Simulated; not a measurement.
# TlCrF4, HSE06: a self-consistent calculation at fixed positions

Program: an electronic-structure code (development build), plane waves with its own PAW datasets. The cell is a known structure type with other elements put in, at an estimated volume. It was generated, and needn't be a real material.

## Input

Lengths are in Å, energies in eV and positions fractional. Keys for the starting density, mixing and convergence are left out.

```yaml
crystal:
  lattice:
    - [3.63851295, 0.0, 0.0]
    - [0.0, 3.63851295, 0.0]
    - [0.0, 0.0, 6.39491695]
  atoms:
    - { symbol: Tl, position: [0.5, 0.5, 0.5] }
    - { symbol: Cr, position: [0.0, 0.0, 0.0], spin: 3.0 }
    - { symbol: F, position: [0.5, 0.0, 0.0] }
    - { symbol: F, position: [0.0, 0.5, 0.0] }
    - { symbol: F, position: [0.0, 0.0, 0.2737] }
    - { symbol: F, position: [0.0, 0.0, 0.7263] }
kpoints:
  mp_grid: { grid: [2, 2, 1], shift: [0, 0, 0] }
magnetization:
  spin_polarized: true
scf:
  occupations: { method: fermi_dirac, width: 0.0249 }
hamiltonian:
  pseudopotentials: { kind: paw }
  xc: hse06
basis:
  ecutwfc: 420
```

## Result

The hybrid ran on the mesh above. Its free energy and density were then corrected to a 5×5×3 mesh, by adding the change that a PBE run showed between the two meshes.

- Free energy: -18060.5624 eV per cell, -3010.0937 eV per atom (its zero depends on the PAW datasets)
- Valence electrons: 55
- k-points at the start of the run: 3
- Spin: collinear
- Total spin moment of the cell: about 3.0 μB

Electrons near each atom are the smooth valence density's integral over a sphere (radii in Å: Tl 1.40, Cr 1.40, F 0.96). The spheres may overlap, only waves up to 11 Å⁻¹ are summed, and the values aren't ionic charges. The spin moments are the program's own, from other spheres that don't overlap.

| Atom | Electrons | Spin moment, μB |
|---|---|---|
| Tl 1 | 11.08 | 0.00 |
| Cr 2 | 15.82 | 2.23 |
| F 3 | 6.88 | 0.04 |
| F 4 | 6.88 | 0.04 |
| F 5 | 6.82 | 0.04 |
| F 6 | 6.82 | 0.04 |

Long-wave Fourier components of the smooth valence density, as its integral over the cell times exp(-iG·r), in electrons:

| h k l | d, Å | Re | Im |
|---|---|---|---|
| 0 0 1 | 6.395 | 12.8 | 0.00 |
| 0 1 0 | 3.639 | 14.1 | 0.00 |
| 1 0 0 | 3.639 | 14.1 | 0.00 |
| 0 0 2 | 3.197 | 17.4 | 0.00 |
| 0 1 1 | 3.163 | 15.1 | 0.00 |
| 0 1 -1 | 3.163 | 15.1 | 0.00 |
| 1 0 1 | 3.163 | 15.1 | 0.00 |
| 1 0 -1 | 3.163 | 15.1 | 0.00 |
| 1 1 0 | 2.573 | 14.1 | 0.00 |
| 1 -1 0 | 2.573 | 14.1 | 0.00 |
| 0 1 2 | 2.402 | -6.61 | 0.00 |
| 0 1 -2 | 2.402 | -6.61 | 0.00 |
| 1 0 2 | 2.402 | -6.61 | 0.00 |
| 1 0 -2 | 2.402 | -6.61 | 0.00 |

This state isn't known to be the ground state. A hybrid can settle in a wrong state on a partly filled d or f shell, so these values are doubtful.
